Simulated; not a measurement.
# V10Mo2, r2SCAN: a self-consistent calculation at fixed positions

Program: an electronic-structure code (development build), plane waves with its own PAW datasets. The cell is a known structure type with other elements put in, then strained and with its atoms displaced. It was generated, and needn't be a real material.

## Input

Lengths are in Å, energies in eV and positions fractional. Keys for the starting density, mixing and convergence are left out.

```yaml
crystal:
  lattice:
    - [2.438856, 4.240577, -0.003185]
    - [-2.44737, 4.245492, -0.002091]
    - [0.000907, -2.834069, 8.649905]
  atoms:
    - { symbol: V, position: [0.586925, 0.927613, 0.751983], spin: 2.0 }
    - { symbol: V, position: [0.280901, 0.553324, 0.753912], spin: 2.0 }
    - { symbol: V, position: [0.891946, 0.263529, 0.749156], spin: 2.0 }
    - { symbol: V, position: [0.404331, 0.093115, 0.250819], spin: 2.0 }
    - { symbol: V, position: [0.746855, 0.427063, 0.240624], spin: 2.0 }
    - { symbol: V, position: [0.106775, 0.732003, 0.246556], spin: 2.0 }
    - { symbol: Mo, position: [0.997259, 0.99981, 0.998804], spin: 2.0 }
    - { symbol: Mo, position: [0.50298, 0.518706, 0.507025], spin: 2.0 }
    - { symbol: V, position: [0.172134, 0.168296, 0.502008], spin: 2.0 }
    - { symbol: V, position: [0.332488, 0.332846, 0.995849], spin: 2.0 }
    - { symbol: V, position: [0.839222, 0.839364, 0.501527], spin: 2.0 }
    - { symbol: V, position: [0.655586, 0.681582, 0.996494], spin: 2.0 }
kpoints:
  mp_grid: { grid: [4, 4, 2], shift: [0.0, 0.0, 0.0] }
magnetization:
  spin_polarized: true
scf:
  occupations: { method: fermi_dirac, width: 0.0159 }
hamiltonian:
  pseudopotentials: { kind: paw }
  xc: r2scan
basis:
  ecutwfc: 500
```

## Result

- Free energy: -39101.8589 eV per cell, -3258.4882 eV per atom (its zero depends on the PAW datasets)
- Energy extrapolated to zero smearing: -39101.8532 eV per cell
- Valence electrons: 158
- k-points at the start of the run: 20
- Spin: collinear
- Total spin moment of the cell: about 5.5 μB

Electrons near each atom are the smooth valence density's integral over a sphere (radii in Å: V 1.40, Mo 1.40). The spheres may overlap, only waves up to 11 Å⁻¹ are summed, and the values aren't ionic charges. The spin moments are the program's own, from other spheres that don't overlap.

| Atom | Electrons | Spin moment, μB |
|---|---|---|
| V 1 | 12.37 | 0.70 |
| V 2 | 12.36 | 0.79 |
| V 3 | 12.34 | 0.68 |
| V 4 | 12.27 | 0.96 |
| V 5 | 12.26 | 1.09 |
| V 6 | 12.28 | 1.01 |
| Mo 7 | 12.78 | -0.10 |
| Mo 8 | 12.79 | -0.22 |
| V 9 | 12.28 | -1.35 |
| V 10 | 12.34 | -0.22 |
| V 11 | 12.23 | 1.33 |
| V 12 | 12.33 | 0.10 |

Long-wave Fourier components of the smooth valence density, as its integral over the cell times exp(-iG·r), in electrons:

| h k l | d, Å | Re | Im |
|---|---|---|---|
| 0 0 1 | 8.648 | 1.33 | 1.55 |
| 0 0 2 | 4.324 | 0.12 | -1.12 |
| 1 1 -1 | 4.188 | 1.73 | 0.04 |
| 0 1 0 | 4.183 | -1.96 | -0.99 |
| 1 0 0 | 4.175 | -3.94 | -0.65 |
| 1 1 0 | 4.031 | 0.36 | 0.19 |
| 0 1 -1 | 4.029 | -2.58 | -0.27 |
| 1 0 -1 | 4.023 | 2.80 | 2.85 |
| 1 1 -2 | 3.553 | 0.15 | 0.64 |
| 0 1 1 | 3.547 | 1.41 | -0.31 |
| 1 0 1 | 3.542 | -4.39 | -2.22 |
| 0 1 -2 | 3.283 | 4.04 | 2.06 |
| 1 1 1 | 3.283 | -1.62 | 1.64 |
| 1 0 -2 | 3.281 | 1.25 | 0.35 |

This state isn't known to be the ground state.
